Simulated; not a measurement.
# Au5Ca, r2SCAN: a self-consistent calculation at fixed positions

Program: an electronic-structure code (development build), plane waves with its own PAW datasets. The cell is a known structure type with other elements put in, then strained and with its atoms displaced. It was generated, and needn't be a real material.

## Input

Lengths are in Å, energies in eV and positions fractional. Keys for the starting density, mixing and convergence are left out.

```yaml
crystal:
  lattice:
    - [5.50802, 0.025277, -0.039743]
    - [-2.732119, 4.751822, 0.014785]
    - [-0.032207, -0.00476, 4.459492]
  atoms:
    - { symbol: Au, position: [0.47768, 0.981321, 0.446195] }
    - { symbol: Au, position: [0.492542, 0.496389, 0.522555] }
    - { symbol: Au, position: [0.988455, 0.51154, 0.494622] }
    - { symbol: Au, position: [0.320864, 0.656526, 0.006906] }
    - { symbol: Au, position: [0.684208, 0.353253, 0.993587] }
    - { symbol: Ca, position: [0.987099, 0.99282, 0.019116] }
kpoints:
  mp_grid: { grid: [4, 4, 4], shift: [0.0, 0.5, 0.5] }
magnetization:
  spin_polarized: false
scf:
  occupations: { method: fermi_dirac }
  lower_state_search: "off"
hamiltonian:
  pseudopotentials: { kind: paw }
  xc: r2scan
basis:
  ecutwfc: 500
```

## Result

- Free energy: -67641.1325 eV per cell, -11273.5221 eV per atom (its zero depends on the PAW datasets)
- Energy extrapolated to zero smearing: -67641.0988 eV per cell
- Valence electrons: 105
- k-points at the start of the run: 32
- Spin: not polarised

Electrons near each atom are the smooth valence density's integral over a sphere (radii in Å: Au 1.40, Ca 1.40). The spheres may overlap, only waves up to 11 Å⁻¹ are summed, and the values aren't ionic charges.

| Atom | Electrons |
|---|---|
| Au 1 | 18.08 |
| Au 2 | 18.05 |
| Au 3 | 18.08 |
| Au 4 | 18.08 |
| Au 5 | 18.05 |
| Ca 6 | 8.33 |

Long-wave Fourier components of the smooth valence density, as its integral over the cell times exp(-iG·r), in electrons:

| h k l | d, Å | Re | Im |
|---|---|---|---|
| 1 0 0 | 4.787 | -20.9 | -0.96 |
| 0 1 0 | 4.764 | -26.1 | 3.49 |
| 1 -1 0 | 4.749 | -23.4 | -2.20 |
| 0 0 1 | 4.459 | -6.89 | -4.31 |
| 1 0 -1 | 3.285 | 8.46 | 0.74 |
| 1 -1 -1 | 3.270 | 4.43 | -3.89 |
| 0 1 -1 | 3.259 | 3.05 | 4.93 |
| 0 1 1 | 3.252 | 5.92 | -7.52 |
| 1 0 1 | 3.241 | 5.65 | 3.22 |
| 1 -1 1 | 3.232 | 5.85 | 7.47 |
| 1 1 0 | 2.762 | 15.8 | -2.37 |
| 2 -1 0 | 2.754 | 15.9 | -0.80 |
| 1 -2 0 | 2.741 | 15.4 | 4.24 |
| 2 0 0 | 2.394 | 19.5 | 5.86 |

This state isn't known to be the ground state.
